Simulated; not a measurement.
# Ge6Te3Rh6, r2SCAN: a self-consistent calculation at fixed positions

Program: an electronic-structure code (development build), plane waves with its own PAW datasets. The cell is a slab in vacuum. It was generated, and needn't be a real material.

## Input

Lengths are in Å, energies in eV and positions fractional. Keys for the starting density, mixing and convergence are left out.

```yaml
crystal:
  lattice:
    - [4.134275, 0.0, 0.0]
    - [0.115933, 4.151993, 0.0]
    - [0.0, 0.0, 30.88540503]
  atoms:
    - { symbol: Ge, position: [0.500577, 0.423521, 0.31470144] }
    - { symbol: Ge, position: [0.926274, 0.884297, 0.48032087] }
    - { symbol: Ge, position: [0.372117, 0.391763, 0.64539826] }
    - { symbol: Ge, position: [0.906512, 0.913465, 0.39360007] }
    - { symbol: Ge, position: [0.3686, 0.378231, 0.5632938] }
    - { symbol: Ge, position: [0.879474, 0.89695, 0.7247891] }
    - { symbol: Te, position: [0.895944, 0.910428, 0.2752109] }
    - { symbol: Te, position: [0.408547, 0.393783, 0.4379114] }
    - { symbol: Te, position: [0.88667, 0.908425, 0.60585875] }
    - { symbol: Rh, position: [0.916083, 0.415942, 0.35644862] }
    - { symbol: Rh, position: [0.369712, 0.834002, 0.52385222] }
    - { symbol: Rh, position: [0.841542, 0.376457, 0.69151266] }
    - { symbol: Rh, position: [0.434519, 0.918738, 0.35378138] }
    - { symbol: Rh, position: [0.882247, 0.390636, 0.51986725] }
    - { symbol: Rh, position: [0.362989, 0.837437, 0.68797009] }
kpoints:
  mp_grid: { grid: [4, 4, 1], shift: [0.5, 0.0, 0.0] }
magnetization:
  spin_polarized: false
scf:
  occupations: { method: fermi_dirac }
  lower_state_search: "off"
hamiltonian:
  pseudopotentials: { kind: paw }
  xc: r2scan
efield:
  axis: 3
  dipole_correction: true
  amplitude: -0.238
basis:
  ecutwfc: 500
```

## Result

- Free energy: -85292.4517 eV per cell, -5686.1634 eV per atom (its zero depends on the PAW datasets)
- Energy extrapolated to zero smearing: -85292.3450 eV per cell
- Valence electrons: 234
- k-points at the start of the run: 8
- Spin: not polarised

Electrons near each atom are the smooth valence density's integral over a sphere (radii in Å: Ge 1.40, Te 1.40, Rh 1.40). The spheres may overlap, only waves up to 11 Å⁻¹ are summed, and the values aren't ionic charges.

| Atom | Electrons |
|---|---|
| Ge 1 | 13.43 |
| Ge 2 | 13.34 |
| Ge 3 | 13.31 |
| Ge 4 | 13.43 |
| Ge 5 | 13.41 |
| Ge 6 | 13.41 |
| Te 7 | 13.95 |
| Te 8 | 13.97 |
| Te 9 | 13.99 |
| Rh 10 | 16.66 |
| Rh 11 | 16.56 |
| Rh 12 | 16.52 |
| Rh 13 | 16.54 |
| Rh 14 | 16.51 |
| Rh 15 | 16.53 |

Long-wave Fourier components of the smooth valence density, as its integral over the cell times exp(-iG·r), in electrons:

| h k l | d, Å | Re | Im |
|---|---|---|---|
| 0 0 1 | 30.885 | -150 | 4.50 |
| 0 0 2 | 15.443 | -0.27 | 0.38 |
| 0 0 3 | 10.295 | 56.1 | -7.08 |
| 0 0 4 | 7.721 | -2.01 | -0.73 |
| 0 0 5 | 6.177 | -49.5 | 23.1 |
| 0 0 6 | 5.148 | 35.2 | -37.1 |
| 0 0 7 | 4.412 | -1.09 | 24.0 |
| 0 1 0 | 4.152 | 4.65 | 10.3 |
| 1 0 0 | 4.133 | 7.81 | 12.7 |
| 0 1 1 | 4.115 | 1.76 | -4.82 |
| 0 1 -1 | 4.115 | 4.39 | -0.26 |
| 1 0 1 | 4.096 | 5.20 | 1.26 |
| 1 0 -1 | 4.096 | -8.28 | -1.67 |
| 0 1 2 | 4.010 | -11.4 | -1.05 |

This state isn't known to be the ground state.
